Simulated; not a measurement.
# K2F6Rb2Sb2, a composed functional: a self-consistent calculation at fixed positions

Program: an electronic-structure code (development build), plane waves with its own PAW datasets. The cell is a known structure type with other elements put in, then strained and with its atoms displaced. It was generated, and needn't be a real material.

## Input

Lengths are in Å, energies in eV and positions fractional. Keys for the starting density, mixing and convergence are left out.

```yaml
crystal:
  lattice:
    - [7.766385, 0.013056, -0.124663]
    - [-1.050961, 4.362746, -0.074943]
    - [-3.191984, -2.609849, 8.146246]
  atoms:
    - { symbol: K, position: [0.761909, 0.433686, 0.07349] }
    - { symbol: K, position: [0.219957, 0.554721, 0.930897] }
    - { symbol: F, position: [0.423482, 0.399103, 0.310857] }
    - { symbol: F, position: [0.550811, 0.565788, 0.679335] }
    - { symbol: Rb, position: [0.699248, 0.036077, 0.343613] }
    - { symbol: Rb, position: [0.318381, 0.995532, 0.65174] }
    - { symbol: Sb, position: [0.159024, 0.307183, 0.20919] }
    - { symbol: Sb, position: [0.842474, 0.694672, 0.783671] }
    - { symbol: F, position: [0.132726, 0.327594, 0.42316] }
    - { symbol: F, position: [0.871575, 0.706473, 0.591208] }
    - { symbol: F, position: [0.225578, 0.757232, 0.296467] }
    - { symbol: F, position: [0.759455, 0.244541, 0.697527] }
kpoints:
  mp_grid: { grid: [3, 4, 3], shift: [0.0, 0.0, 0.5] }
magnetization:
  spin_polarized: false
scf:
  occupations: { method: fermi_dirac }
  lower_state_search: "off"
hamiltonian:
  pseudopotentials: { kind: paw }
  xc: { exchange: { rpw86: 0.59, pbe: 0.41 }, correlation: pbe }
basis:
  ecutwfc: 420
```

## Result

- Free energy: -27578.2631 eV per cell, -2298.1886 eV per atom (its zero depends on the PAW datasets)
- Energy extrapolated to zero smearing: -27578.2099 eV per cell
- Valence electrons: 108
- k-points at the start of the run: 19
- Spin: not polarised

Electrons near each atom are the smooth valence density's integral over a sphere (radii in Å: K 1.40, F 0.96, Rb 1.40, Sb 1.40). The spheres may overlap, only waves up to 11 Å⁻¹ are summed, and the values aren't ionic charges.

| Atom | Electrons |
|---|---|
| K 1 | 7.89 |
| K 2 | 7.93 |
| F 3 | 6.80 |
| F 4 | 6.73 |
| Rb 5 | 7.45 |
| Rb 6 | 7.46 |
| Sb 7 | 13.77 |
| Sb 8 | 13.73 |
| F 9 | 6.72 |
| F 10 | 6.78 |
| F 11 | 6.78 |
| F 12 | 6.79 |

Long-wave Fourier components of the smooth valence density, as its integral over the cell times exp(-iG·r), in electrons:

| h k l | d, Å | Re | Im |
|---|---|---|---|
| 0 0 1 | 8.037 | -9.19 | 0.14 |
| 1 0 -1 | 6.871 | 30.9 | 0.41 |
| 1 0 0 | 6.804 | 9.27 | -0.77 |
| 1 0 -2 | 4.397 | -7.21 | -2.09 |
| 1 0 1 | 4.345 | -20.5 | -0.56 |
| 0 1 -1 | 4.282 | 12.5 | 0.18 |
| 1 -1 0 | 4.221 | 6.82 | -0.80 |
| 0 1 0 | 4.127 | -22.4 | -2.21 |
| 0 0 2 | 4.019 | -27.0 | -2.63 |
| 1 -1 1 | 3.839 | 16.9 | 1.19 |
| 2 0 -1 | 3.777 | 16.7 | -4.16 |
| 1 -1 -1 | 3.642 | -26.0 | -0.85 |
| 0 1 -2 | 3.507 | 3.89 | -0.36 |
| 1 1 -1 | 3.442 | -3.35 | -0.88 |

This state isn't known to be the ground state.
